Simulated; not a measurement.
# Zn2Fe2Sb2, PBE0: a self-consistent calculation at fixed positions

Program: an electronic-structure code (development build), plane waves with its own PAW datasets. The cell is strained, with displaced atoms. It was generated, and needn't be a real material.

## Input

Lengths are in Å, energies in eV and positions fractional. Keys for the starting density, mixing and convergence are left out.

```yaml
crystal:
  lattice:
    - [-2.832713, 0.059398, 2.791608]
    - [2.893509, -0.025197, 2.852405]
    - [-0.084594, 5.650565, 0.034201]
  atoms:
    - { symbol: Zn, position: [0.021098, 0.536951, 0.739915] }
    - { symbol: Zn, position: [0.500895, 0.026696, 0.223928] }
    - { symbol: Fe, position: [0.092263, 0.495726, 0.249837] }
    - { symbol: Fe, position: [0.442812, 0.042973, 0.766556] }
    - { symbol: Sb, position: [0.959899, 0.008672, 0.016912] }
    - { symbol: Sb, position: [0.491833, 0.448445, 0.490881] }
kpoints:
  mp_grid: { grid: [3, 3, 2], shift: [0, 0, 0] }
magnetization:
  spin_polarized: false
scf:
  occupations: { method: fermi_dirac }
hamiltonian:
  pseudopotentials: { kind: paw }
  xc: pbe0
basis:
  ecutwfc: 420
```

## Result

The hybrid ran on the mesh above. Its free energy and density were then corrected to a 5×5×3 mesh, by adding the change that a PBE run showed between the two meshes.

- Free energy: -28562.2234 eV per cell, -4760.3706 eV per atom (its zero depends on the PAW datasets)
- Valence electrons: 86
- k-points at the start of the run: 10
- Spin: not polarised

Electrons near each atom are the smooth valence density's integral over a sphere (radii in Å: Zn 1.40, Fe 1.40, Sb 1.40). The spheres may overlap, only waves up to 11 Å⁻¹ are summed, and the values aren't ionic charges.

| Atom | Electrons |
|---|---|
| Zn 1 | 11.71 |
| Zn 2 | 12.18 |
| Fe 3 | 16.39 |
| Fe 4 | 16.21 |
| Sb 5 | 13.89 |
| Sb 6 | 13.94 |

Long-wave Fourier components of the smooth valence density, as its integral over the cell times exp(-iG·r), in electrons:

| h k l | d, Å | Re | Im |
|---|---|---|---|
| 0 0 1 | 5.648 | 2.52 | -2.03 |
| 0 1 0 | 4.062 | 0.20 | -7.42 |
| 1 0 0 | 3.975 | -1.71 | -10.9 |
| 0 1 -1 | 3.317 | 22.7 | -4.29 |
| 1 0 1 | 3.297 | 14.5 | -1.92 |
| 0 1 1 | 3.279 | 20.9 | 7.87 |
| 1 0 -1 | 3.207 | 16.1 | 6.82 |
| 1 -1 0 | 2.862 | -18.1 | -2.07 |
| 0 0 2 | 2.824 | -21.2 | -2.13 |
| 1 1 0 | 2.821 | -20.0 | 14.0 |
| 1 -1 1 | 2.584 | 10.1 | 2.40 |
| 1 1 1 | 2.537 | 3.72 | -3.75 |
| 1 -1 -1 | 2.522 | -13.4 | 4.67 |
| 1 1 -1 | 2.511 | -6.67 | 0.87 |

This state isn't known to be the ground state.
